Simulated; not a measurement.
# Pd2SrSb2, r2SCAN: a self-consistent calculation at fixed positions

Program: an electronic-structure code (development build), plane waves with its own PAW datasets. The cell is a known structure type with other elements put in, at an estimated volume. It was generated, and needn't be a real material.

## Input

Lengths are in Å, energies in eV and positions fractional. Keys for the starting density, mixing and convergence are left out.

```yaml
crystal:
  lattice:
    - [0.0, 4.527689, 0.0]
    - [4.527689, 0.0, 0.0]
    - [2.263844, 2.263844, -5.469591]
  atoms:
    - { symbol: Pd, position: [0.75, 0.25, 0.5] }
    - { symbol: Pd, position: [0.25, 0.75, 0.5] }
    - { symbol: Sr, position: [0.0, 0.0, 0.0] }
    - { symbol: Sb, position: [0.375, 0.375, 0.25] }
    - { symbol: Sb, position: [0.625, 0.625, 0.75] }
kpoints:
  mp_grid: { grid: [4, 4, 4], shift: [0.0, 0.0, 0.5] }
magnetization:
  spin_polarized: false
scf:
  occupations: { method: fermi_dirac }
  lower_state_search: "off"
hamiltonian:
  pseudopotentials: { kind: paw }
  xc: r2scan
basis:
  ecutwfc: 500
```

## Result

- Free energy: -30528.7916 eV per cell, -6105.7583 eV per atom (its zero depends on the PAW datasets)
- Energy extrapolated to zero smearing: -30528.7549 eV per cell
- Valence electrons: 76
- k-points at the start of the run: 11
- Spin: not polarised

Electrons near each atom are the smooth valence density's integral over a sphere (radii in Å: Pd 1.40, Sr 1.40, Sb 1.40). The spheres may overlap, only waves up to 11 Å⁻¹ are summed, and the values aren't ionic charges.

| Atom | Electrons |
|---|---|
| Pd 1 | 17.44 |
| Pd 2 | 17.44 |
| Sr 3 | 8.04 |
| Sb 4 | 13.33 |
| Sb 5 | 13.33 |

Long-wave Fourier components of the smooth valence density, as the integral over the cell of the density times exp(-iG·r), in electrons:

| h k l | d, Å | Re | Im |
|---|---|---|---|
| 0 0 1 | 5.470 | -23.9 | 0.00 |
| 0 1 0 | 4.184 | -9.39 | 0.00 |
| 1 0 0 | 4.184 | -9.39 | 0.00 |
| 0 1 1 | 4.184 | -9.39 | 0.00 |
| 1 0 1 | 4.184 | -9.39 | 0.00 |
| 1 -1 0 | 3.202 | -0.97 | 0.00 |
| 1 1 1 | 3.202 | -0.97 | 0.00 |
| 0 1 2 | 2.840 | 16.2 | 0.00 |
| 0 1 -1 | 2.840 | 16.2 | 0.00 |
| 1 0 2 | 2.840 | 16.2 | 0.00 |
| 1 0 -1 | 2.840 | 16.2 | 0.00 |
| 1 -1 1 | 2.763 | 26.0 | 0.00 |
| 1 -1 -1 | 2.763 | 26.0 | 0.00 |
| 1 1 0 | 2.763 | 26.0 | 0.00 |

This state isn't known to be the ground state.
